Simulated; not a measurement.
# GeRb2F6, PBEsol: a self-consistent calculation at fixed positions

Program: an electronic-structure code (development build), plane waves with its own PAW datasets. The cell is a known structure type with other elements put in, then strained and with its atoms displaced. It was generated, and needn't be a real material.

## Input

Lengths are in Å, energies in eV and positions fractional. Keys for the starting density, mixing and convergence are left out.

```yaml
crystal:
  lattice:
    - [0.059145, 4.429721, 4.608029]
    - [4.556176, -0.020009, 4.687183]
    - [4.505167, 4.457867, 0.030999]
  atoms:
    - { symbol: Ge, position: [0.00361, 0.982996, 0.02092] }
    - { symbol: Rb, position: [0.221644, 0.260177, 0.251651] }
    - { symbol: Rb, position: [0.722973, 0.791951, 0.749995] }
    - { symbol: F, position: [0.80077, 0.226724, 0.152426] }
    - { symbol: F, position: [0.170915, 0.802793, 0.20589] }
    - { symbol: F, position: [0.175173, 0.81746, 0.804534] }
    - { symbol: F, position: [0.830977, 0.203987, 0.793154] }
    - { symbol: F, position: [0.20566, 0.180978, 0.80695] }
    - { symbol: F, position: [0.836023, 0.794756, 0.199947] }
kpoints:
  mp_grid: { grid: [4, 4, 4], shift: [0.5, 0.0, 0.5] }
magnetization:
  spin_polarized: false
scf:
  occupations: { method: fermi_dirac, width: 0.0134 }
  lower_state_search: "off"
hamiltonian:
  pseudopotentials: { kind: paw }
  xc: pbesol
basis:
  ecutwfc: 420
```

## Result

- Free energy: -15496.1496 eV per cell, -1721.7944 eV per atom (its zero depends on the PAW datasets)
- Energy extrapolated to zero smearing: -15496.1496 eV per cell
- Valence electrons: 74
- k-points at the start of the run: 32
- Spin: not polarised

Electrons near each atom are the smooth valence density's integral over a sphere (radii in Å: Ge 1.40, Rb 1.40, F 0.96). The spheres may overlap, only waves up to 11 Å⁻¹ are summed, and the values aren't ionic charges.

| Atom | Electrons |
|---|---|
| Ge 1 | 17.32 |
| Rb 2 | 7.42 |
| Rb 3 | 7.43 |
| F 4 | 6.78 |
| F 5 | 6.92 |
| F 6 | 6.79 |
| F 7 | 6.75 |
| F 8 | 6.73 |
| F 9 | 6.85 |

Long-wave Fourier components of the smooth valence density, as its integral over the cell times exp(-iG·r), in electrons:

| h k l | d, Å | Re | Im |
|---|---|---|---|
| 0 1 0 | 5.284 | 25.2 | 0.65 |
| 1 1 1 | 5.253 | 26.5 | -0.75 |
| 0 0 1 | 5.207 | 25.4 | -0.63 |
| 1 0 0 | 5.164 | 28.2 | -0.59 |
| 1 1 0 | 4.631 | 15.1 | 0.14 |
| 0 1 1 | 4.500 | 15.6 | 2.26 |
| 1 0 1 | 4.454 | 15.1 | -2.96 |
| 1 2 1 | 3.267 | 12.9 | -0.76 |
| 0 1 -1 | 3.227 | 11.0 | -2.81 |
| 2 1 1 | 3.193 | 15.9 | 4.37 |
| 1 0 -1 | 3.189 | 14.0 | 3.90 |
| 1 1 2 | 3.169 | 13.9 | -4.19 |
| 1 -1 0 | 3.162 | 12.7 | -2.63 |
| 1 2 0 | 2.802 | 0.89 | 1.32 |

This state isn't known to be the ground state.
